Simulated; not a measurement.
# Cs2Y2Rb2Se6, r2SCAN: a self-consistent calculation at fixed positions

Program: an electronic-structure code (development build), plane waves with its own PAW datasets. The cell is a known structure type with other elements put in, at an estimated volume. It was generated, and needn't be a real material.

## Input

Lengths are in Å, energies in eV and positions fractional. Keys for the starting density, mixing and convergence are left out.

```yaml
crystal:
  lattice:
    - [4.41089, 0.0, 0.0]
    - [2.205445, -8.231005, 0.0]
    - [0.0, 0.0, -11.513625]
  atoms:
    - { symbol: Cs, position: [0.74239, 0.51522, 0.75] }
    - { symbol: Cs, position: [0.25761, 0.48478, 0.25] }
    - { symbol: "Y", position: [0.0, 0.0, 0.0] }
    - { symbol: "Y", position: [0.0, 0.0, 0.5] }
    - { symbol: Rb, position: [0.45766, 0.08468, 0.75] }
    - { symbol: Rb, position: [0.54234, 0.91532, 0.25] }
    - { symbol: Se, position: [0.37962, 0.24076, 0.95493] }
    - { symbol: Se, position: [0.62038, 0.75924, 0.45493] }
    - { symbol: Se, position: [0.62038, 0.75924, 0.04507] }
    - { symbol: Se, position: [0.37962, 0.24076, 0.54507] }
    - { symbol: Se, position: [0.05921, 0.88158, 0.75] }
    - { symbol: Se, position: [0.94079, 0.11842, 0.25] }
kpoints:
  mp_grid: { grid: [4, 3, 2], shift: [0.0, 0.0, 0.0] }
magnetization:
  spin_polarized: false
scf:
  occupations: { method: fermi_dirac }
  lower_state_search: "off"
hamiltonian:
  pseudopotentials: { kind: paw }
  xc: r2scan
basis:
  ecutwfc: 500
```

## Result

- Free energy: -58528.0432 eV per cell, -4877.3369 eV per atom (its zero depends on the PAW datasets)
- Energy extrapolated to zero smearing: -58527.8820 eV per cell
- Valence electrons: 154
- k-points at the start of the run: 14
- Spin: not polarised

Electrons near each atom are the smooth valence density's integral over a sphere (radii in Å: Cs 1.40, Y 1.40, Rb 1.40, Se 1.40). The spheres may overlap, only waves up to 11 Å⁻¹ are summed, and the values aren't ionic charges.

| Atom | Electrons |
|---|---|
| Cs 1 | 6.66 |
| Cs 2 | 6.66 |
| Y 3 | 8.65 |
| Y 4 | 8.65 |
| Rb 5 | 7.75 |
| Rb 6 | 7.75 |
| Se 7 | 15.03 |
| Se 8 | 15.03 |
| Se 9 | 15.03 |
| Se 10 | 15.03 |
| Se 11 | 15.11 |
| Se 12 | 15.11 |

Long-wave Fourier components of the smooth valence density, as its integral over the cell times exp(-iG·r), in electrons:

| h k l | d, Å | Re | Im |
|---|---|---|---|
| 0 1 0 | 8.231 | 43.7 | 0.00 |
| 0 1 1 | 6.696 | 2.61 | 0.00 |
| 0 1 -1 | 6.696 | -2.61 | 0.00 |
| 0 0 2 | 5.757 | 9.97 | 0.00 |
| 0 1 2 | 4.718 | -2.29 | 0.00 |
| 0 1 -2 | 4.718 | -2.29 | 0.00 |
| 1 0 0 | 4.261 | -11.5 | 0.00 |
| 1 1 0 | 4.261 | -11.5 | 0.00 |
| 0 2 0 | 4.115 | -20.6 | 0.00 |
| 1 0 1 | 3.996 | 12.8 | 0.00 |
| 1 0 -1 | 3.996 | -12.8 | 0.00 |
| 1 1 1 | 3.996 | -12.8 | 0.00 |
| 1 1 -1 | 3.996 | 12.8 | 0.00 |
| 0 2 1 | 3.875 | -12.2 | 0.00 |

This state isn't known to be the ground state.
